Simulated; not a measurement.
# Cr2Na4F8, RPBE: a self-consistent calculation at fixed positions

Program: an electronic-structure code (development build), plane waves with its own PAW datasets. The cell is strained, with displaced atoms. It was generated, and needn't be a real material.

## Input

Lengths are in Å, energies in eV and positions fractional. Keys for the starting density, mixing and convergence are left out.

```yaml
crystal:
  lattice:
    - [3.30044, -0.004772, -0.000491]
    - [-0.013611, 9.400759, -0.007304]
    - [-0.278499, -0.003926, 5.571664]
  atoms:
    - { symbol: Cr, position: [0.00628, 0.9965, 0.015016] }
    - { symbol: Cr, position: [0.959506, 0.491477, 0.494256] }
    - { symbol: Na, position: [0.515679, 0.174125, 0.421276] }
    - { symbol: Na, position: [0.489633, 0.694939, 0.077874] }
    - { symbol: Na, position: [0.513786, 0.829648, 0.588372] }
    - { symbol: Na, position: [0.499344, 0.327795, 0.911474] }
    - { symbol: F, position: [0.594266, 0.453195, 0.263977] }
    - { symbol: F, position: [0.418509, 0.947013, 0.222301] }
    - { symbol: F, position: [0.429612, 0.54744, 0.742596] }
    - { symbol: F, position: [0.573001, 0.064335, 0.771123] }
    - { symbol: F, position: [0.976848, 0.196841, 0.124056] }
    - { symbol: F, position: [0.974645, 0.676889, 0.368603] }
    - { symbol: F, position: [0.018572, 0.793425, 0.838645] }
    - { symbol: F, position: [0.985404, 0.284461, 0.644937] }
kpoints:
  mp_grid: { grid: [6, 2, 3], shift: [0.5, 0.5, 0.0] }
magnetization:
  spin_polarized: false
scf:
  occupations: { method: gaussian, width: 0.0171 }
  lower_state_search: "off"
hamiltonian:
  pseudopotentials: { kind: paw }
  xc: rpbe
basis:
  ecutwfc: 420
```

## Result

- Free energy: -19210.7418 eV per cell, -1372.1958 eV per atom (its zero depends on the PAW datasets)
- Energy extrapolated to zero smearing: -19210.7377 eV per cell
- Valence electrons: 120
- k-points at the start of the run: 18
- Spin: not polarised

Electrons near each atom are the smooth valence density's integral over a sphere (radii in Å: Cr 1.40, Na 1.40, F 0.96). The spheres may overlap, only waves up to 11 Å⁻¹ are summed, and the values aren't ionic charges.

| Atom | Electrons |
|---|---|
| Cr 1 | 13.73 |
| Cr 2 | 13.95 |
| Na 3 | 8.44 |
| Na 4 | 8.42 |
| Na 5 | 8.42 |
| Na 6 | 8.45 |
| F 7 | 6.79 |
| F 8 | 6.78 |
| F 9 | 6.72 |
| F 10 | 6.73 |
| F 11 | 6.75 |
| F 12 | 6.77 |
| F 13 | 6.75 |
| F 14 | 6.74 |

Long-wave Fourier components of the smooth valence density, as its integral over the cell times exp(-iG·r), in electrons:

| h k l | d, Å | Re | Im |
|---|---|---|---|
| 0 1 0 | 9.401 | 0.37 | -0.92 |
| 0 0 1 | 5.572 | 0.80 | 0.85 |
| 0 1 -1 | 4.796 | 18.7 | 1.03 |
| 0 1 1 | 4.790 | 20.1 | 0.58 |
| 0 2 0 | 4.700 | 3.85 | -0.42 |
| 0 2 -1 | 3.595 | 6.44 | 5.14 |
| 0 2 1 | 3.590 | -8.14 | -3.11 |
| 1 0 0 | 3.296 | -5.28 | 5.05 |
| 0 3 0 | 3.134 | -2.77 | -1.04 |
| 1 -1 0 | 3.114 | -5.97 | -2.75 |
| 1 1 0 | 3.108 | 4.42 | -4.19 |
| 1 0 -1 | 2.901 | -2.46 | -3.66 |
| 0 0 2 | 2.786 | 5.89 | -1.39 |
| 1 0 1 | 2.777 | 0.65 | -6.36 |

This state isn't known to be the ground state.
